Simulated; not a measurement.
# Ge4Zn8N4, a composed functional: a self-consistent calculation at fixed positions

Program: an electronic-structure code (development build), plane waves with its own PAW datasets. The cell is a known structure type with other elements put in, at an estimated volume. It was generated, and needn't be a real material.

## Input

Lengths are in Å, energies in eV and positions fractional. Keys for the starting density, mixing and convergence are left out.

```yaml
crystal:
  lattice:
    - [5.742396, 0.0, 0.0]
    - [0.0, 7.060323, 0.0]
    - [0.0, 0.0, 5.624263]
  atoms:
    - { symbol: Ge, position: [0.41911, 0.37961, 0.37573] }
    - { symbol: Ge, position: [0.58089, 0.62039, 0.87573] }
    - { symbol: Ge, position: [0.08089, 0.87961, 0.87573] }
    - { symbol: Ge, position: [0.91911, 0.12039, 0.37573] }
    - { symbol: Zn, position: [0.63142, 0.68223, 0.344] }
    - { symbol: Zn, position: [0.36858, 0.31777, 0.844] }
    - { symbol: Zn, position: [0.86858, 0.18223, 0.844] }
    - { symbol: Zn, position: [0.13142, 0.81777, 0.344] }
    - { symbol: Zn, position: [0.482, 0.96882, 0.6555] }
    - { symbol: Zn, position: [0.518, 0.03118, 0.1555] }
    - { symbol: Zn, position: [0.018, 0.46882, 0.1555] }
    - { symbol: Zn, position: [0.982, 0.53118, 0.6555] }
    - { symbol: "N", position: [0.432, 0.8735, 0.3745] }
    - { symbol: "N", position: [0.568, 0.1265, 0.8745] }
    - { symbol: "N", position: [0.068, 0.3735, 0.8745] }
    - { symbol: "N", position: [0.932, 0.6265, 0.3745] }
kpoints:
  mp_grid: { grid: [3, 3, 3], shift: [0.5, 0.5, 0.5] }
magnetization:
  spin_polarized: false
scf:
  occupations: { method: cold, width: 0.1767 }
  lower_state_search: "off"
hamiltonian:
  pseudopotentials: { kind: paw }
  xc: { exchange: r2scan, correlation: pbe }
basis:
  ecutwfc: 500
```

## Result

- Free energy: -45340.3521 eV per cell, -2833.7720 eV per atom (its zero depends on the PAW datasets)
- Energy extrapolated to zero smearing: -45340.3491 eV per cell
- Valence electrons: 172
- k-points at the start of the run: 8
- Spin: not polarised

Electrons near each atom are the smooth valence density's integral over a sphere (radii in Å: Ge 1.40, Zn 1.40, N 1.02). The spheres may overlap, only waves up to 11 Å⁻¹ are summed, and the values aren't ionic charges.

| Atom | Electrons |
|---|---|
| Ge 1 | 12.80 |
| Ge 2 | 12.80 |
| Ge 3 | 12.80 |
| Ge 4 | 12.80 |
| Zn 5 | 12.38 |
| Zn 6 | 12.38 |
| Zn 7 | 12.38 |
| Zn 8 | 12.38 |
| Zn 9 | 12.52 |
| Zn 10 | 12.52 |
| Zn 11 | 12.52 |
| Zn 12 | 12.52 |
| N 13 | 5.44 |
| N 14 | 5.44 |
| N 15 | 5.44 |
| N 16 | 5.44 |

Long-wave Fourier components of the smooth valence density, as its integral over the cell times exp(-iG·r), in electrons:

| h k l | d, Å | Re | Im |
|---|---|---|---|
| 1 1 0 | 4.455 | -9.12 | 0.00 |
| 1 -1 0 | 4.455 | -9.12 | 0.00 |
| 0 1 1 | 4.399 | 10.0 | -10.6 |
| 0 1 -1 | 4.399 | -10.0 | -10.6 |
| 0 2 0 | 3.530 | 11.8 | 0.00 |
| 1 1 1 | 3.492 | 1.37 | 1.09 |
| 1 1 -1 | 3.492 | -1.37 | 1.09 |
| 1 -1 1 | 3.492 | 1.37 | 1.09 |
| 1 -1 -1 | 3.492 | -1.37 | 1.09 |
| 1 2 0 | 3.007 | 44.7 | 0.00 |
| 1 -2 0 | 3.007 | -44.7 | 0.00 |
| 2 0 0 | 2.871 | 58.3 | 0.00 |
| 0 0 2 | 2.812 | -24.4 | 50.6 |
| 2 1 0 | 2.660 | 41.0 | 0.00 |

This state isn't known to be the ground state.
